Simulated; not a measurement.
# Ga4Cl8H4, r2SCAN: a self-consistent calculation at fixed positions

Program: an electronic-structure code (development build), plane waves with its own PAW datasets. The cell is strained, with displaced atoms. It was generated, and needn't be a real material.

## Input

Lengths are in Å, energies in eV and positions fractional. Keys for the starting density, mixing and convergence are left out.

```yaml
crystal:
  lattice:
    - [6.075941, 0.001896, -0.083037]
    - [3.036146, -6.280868, -0.137565]
    - [0.727251, -0.158865, -10.007035]
  atoms:
    - { symbol: Ga, position: [0.331725, 0.736247, 0.41598] }
    - { symbol: Ga, position: [0.931018, 0.734902, 0.076538] }
    - { symbol: Ga, position: [0.671076, 0.26566, 0.577586] }
    - { symbol: Ga, position: [0.072718, 0.258537, 0.921899] }
    - { symbol: Cl, position: [0.960452, 0.778164, 0.421839] }
    - { symbol: Cl, position: [0.256461, 0.775439, 0.079191] }
    - { symbol: Cl, position: [0.030472, 0.224517, 0.583896] }
    - { symbol: Cl, position: [0.746234, 0.220486, 0.917127] }
    - { symbol: Cl, position: [0.442131, 0.634601, 0.64268] }
    - { symbol: Cl, position: [0.920209, 0.642098, 0.859225] }
    - { symbol: Cl, position: [0.56081, 0.36168, 0.361274] }
    - { symbol: Cl, position: [0.074951, 0.366544, 0.146063] }
    - { symbol: H, position: [0.418617, 0.875899, 0.368563] }
    - { symbol: H, position: [0.704301, 0.878204, 0.136526] }
    - { symbol: H, position: [0.582424, 0.121154, 0.633755] }
    - { symbol: H, position: [0.288815, 0.126782, 0.866745] }
kpoints:
  mp_grid: { grid: [4, 3, 2], shift: [0.5, 0.5, 0.0] }
magnetization:
  spin_polarized: false
scf:
  occupations: { method: fermi_dirac, width: 0.0913 }
  lower_state_search: "off"
hamiltonian:
  pseudopotentials: { kind: paw }
  xc: r2scan
basis:
  ecutwfc: 500
```

## Result

- Free energy: -23905.9354 eV per cell, -1494.1210 eV per atom (its zero depends on the PAW datasets)
- Energy extrapolated to zero smearing: -23905.9354 eV per cell
- Valence electrons: 112
- k-points at the start of the run: 12
- Spin: not polarised

Electrons near each atom are the smooth valence density's integral over a sphere (radii in Å: Ga 1.40, Cl 1.28, H 0.66). The spheres may overlap, only waves up to 11 Å⁻¹ are summed, and the values aren't ionic charges.

| Atom | Electrons |
|---|---|
| Ga 1 | 12.39 |
| Ga 2 | 12.42 |
| Ga 3 | 12.51 |
| Ga 4 | 12.41 |
| Cl 5 | 6.26 |
| Cl 6 | 6.28 |
| Cl 7 | 6.31 |
| Cl 8 | 6.28 |
| Cl 9 | 6.23 |
| Cl 10 | 6.23 |
| Cl 11 | 6.24 |
| Cl 12 | 6.23 |
| H 13 | 0.80 |
| H 14 | 0.74 |
| H 15 | 0.75 |
| H 16 | 0.81 |

Long-wave Fourier components of the smooth valence density, as its integral over the cell times exp(-iG·r), in electrons:

| h k l | d, Å | Re | Im |
|---|---|---|---|
| 0 0 1 | 9.993 | 0.05 | -0.01 |
| 0 1 0 | 6.279 | -12.7 | 0.12 |
| 1 0 0 | 5.460 | 17.6 | 0.46 |
| 1 1 0 | 5.447 | 17.5 | -0.20 |
| 0 1 1 | 5.393 | 21.1 | 0.95 |
| 0 1 -1 | 5.244 | -20.0 | 0.23 |
| 0 0 2 | 4.996 | 30.4 | 0.58 |
| 1 1 1 | 4.977 | -21.2 | 0.35 |
| 1 0 1 | 4.926 | 20.7 | -0.48 |
| 1 0 -1 | 4.667 | 38.6 | -1.00 |
| 1 1 -1 | 4.609 | -38.2 | -0.07 |
| 0 1 2 | 3.971 | 1.64 | 0.69 |
| 1 1 2 | 3.861 | 15.9 | 0.96 |
| 0 1 -2 | 3.852 | 2.43 | -0.77 |

This state isn't known to be the ground state.
